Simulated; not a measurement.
# Nd2Si2, r2SCAN: a self-consistent calculation at fixed positions

Program: an electronic-structure code (development build), plane waves with its own PAW datasets. The cell is a known structure type with other elements put in, at an estimated volume. It was generated, and needn't be a real material.

## Input

Lengths are in Å, energies in eV and positions fractional. Keys for the starting density, mixing and convergence are left out.

```yaml
crystal:
  lattice:
    - [4.35119084, 0.0, 0.0]
    - [2.17559592, -5.51935432, 0.0]
    - [0.0, 0.0, -4.09657265]
  atoms:
    - { symbol: Nd, position: [0.35806, 0.28388, 0.75] }
    - { symbol: Nd, position: [0.64194, 0.71612, 0.25] }
    - { symbol: Si, position: [0.07009, 0.85982, 0.75] }
    - { symbol: Si, position: [0.92991, 0.14018, 0.25] }
kpoints:
  mp_grid: { grid: [5, 3, 5], shift: [0.5, 0.0, 0.5] }
magnetization:
  spin_polarized: false
scf:
  occupations: { method: fermi_dirac, width: 0.0437 }
  lower_state_search: standard
hamiltonian:
  pseudopotentials: { kind: paw }
  xc: r2scan
basis:
  ecutwfc: 500
```

## Result

- Free energy: -15965.6632 eV per cell, -3991.4158 eV per atom (its zero depends on the PAW datasets)
- Energy extrapolated to zero smearing: -15965.5604 eV per cell
- Valence electrons: 36
- k-points at the start of the run: 24
- Spin: not polarised

Electrons near each atom are the smooth valence density's integral over a sphere (radii in Å: Nd 1.40, Si 1.40). The spheres may overlap, only waves up to 11 Å⁻¹ are summed, and the values aren't ionic charges.

| Atom | Electrons |
|---|---|
| Nd 1 | 11.51 |
| Nd 2 | 11.51 |
| Si 3 | 3.33 |
| Si 4 | 3.33 |

Long-wave Fourier components of the smooth valence density, as the integral over the cell of the density times exp(-iG·r), in electrons:

| h k l | d, Å | Re | Im |
|---|---|---|---|
| 0 1 0 | 5.519 | -0.96 | 0.00 |
| 1 0 0 | 4.048 | -7.49 | 0.00 |
| 1 1 0 | 4.048 | -7.49 | 0.00 |
| 0 1 1 | 3.289 | 11.9 | 0.00 |
| 0 1 -1 | 3.289 | -11.9 | 0.00 |
| 1 0 1 | 2.879 | 10.4 | 0.00 |
| 1 0 -1 | 2.879 | -10.4 | 0.00 |
| 1 1 1 | 2.879 | -10.4 | 0.00 |
| 1 1 -1 | 2.879 | 10.4 | 0.00 |
| 1 2 0 | 2.810 | 11.0 | 0.00 |
| 1 -1 0 | 2.810 | 11.0 | 0.00 |
| 0 2 0 | 2.760 | -11.1 | 0.00 |
| 1 2 1 | 2.317 | -4.45 | 0.00 |
| 1 2 -1 | 2.317 | 4.45 | 0.00 |

This state isn't known to be the ground state. Spin polarisation was switched off, and a magnetic state may lie much lower.
